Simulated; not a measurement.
# Pb2O2F2P, PBE: a self-consistent calculation at fixed positions

Program: an electronic-structure code (development build), plane waves with its own PAW datasets. The cell is a crystal's, with a point defect. It was generated, and needn't be a real material.

## Input

Lengths are in Å, energies in eV and positions fractional. Keys for the starting density, mixing and convergence are left out.

```yaml
crystal:
  lattice:
    - [3.941468, 0.023544, 0.014262]
    - [0.023544, 4.050774, -0.029175]
    - [0.023683, -0.048449, 6.838526]
  atoms:
    - { symbol: Pb, position: [0.055717, 0.469063, 0.237049] }
    - { symbol: Pb, position: [0.552514, 0.063889, 0.777761] }
    - { symbol: O, position: [0.912723, 0.993421, 0.984173] }
    - { symbol: O, position: [0.539284, 0.470743, 0.010052] }
    - { symbol: F, position: [0.994506, 0.508125, 0.631345] }
    - { symbol: F, position: [0.465904, 0.001806, 0.356407] }
    - { symbol: P, position: [0.045166, 0.972317, 0.52936] }
kpoints:
  mp_grid: { grid: [5, 5, 3], shift: [0.0, 0.5, 0.5] }
magnetization:
  spin_polarized: false
scf:
  occupations: { method: fermi_dirac }
  lower_state_search: "off"
hamiltonian:
  pseudopotentials: { kind: paw }
  xc: pbe
total_charge: 1
basis:
  ecutwfc: 420
```

## Result

- Free energy: -27322.0546 eV per cell, -3903.1507 eV per atom (its zero depends on the PAW datasets)
- Energy extrapolated to zero smearing: -27321.9873 eV per cell
- Valence electrons: 58
- k-points at the start of the run: 38
- Spin: not polarised

Electrons near each atom are the smooth valence density's integral over a sphere (radii in Å: Pb 1.40, O 0.95, F 0.96, P 1.39). The spheres may overlap, only waves up to 11 Å⁻¹ are summed, and the values aren't ionic charges.

| Atom | Electrons |
|---|---|
| Pb 1 | 11.71 |
| Pb 2 | 12.01 |
| O 3 | 5.44 |
| O 4 | 5.39 |
| F 5 | 6.63 |
| F 6 | 6.62 |
| P 7 | 4.27 |

Long-wave Fourier components of the smooth valence density, as its integral over the cell times exp(-iG·r), in electrons:

| h k l | d, Å | Re | Im |
|---|---|---|---|
| 0 0 1 | 6.838 | 1.98 | 0.44 |
| 0 1 0 | 4.050 | 2.21 | -5.56 |
| 1 0 0 | 3.941 | 1.94 | 1.94 |
| 0 1 -1 | 3.507 | -2.32 | -10.3 |
| 0 1 1 | 3.463 | 0.17 | 6.48 |
| 1 0 1 | 3.425 | -10.3 | -0.89 |
| 0 0 2 | 3.419 | -6.62 | 0.98 |
| 1 0 -1 | 3.404 | 2.97 | 10.8 |
| 1 1 0 | 2.841 | -13.5 | 6.76 |
| 1 -1 0 | 2.808 | -14.4 | 1.19 |
| 0 1 -2 | 2.631 | 0.04 | -10.4 |
| 1 1 -1 | 2.628 | 15.6 | 1.38 |
| 1 1 1 | 2.619 | 7.07 | 5.50 |
| 1 -1 1 | 2.611 | 14.0 | 1.56 |

This state isn't known to be the ground state.
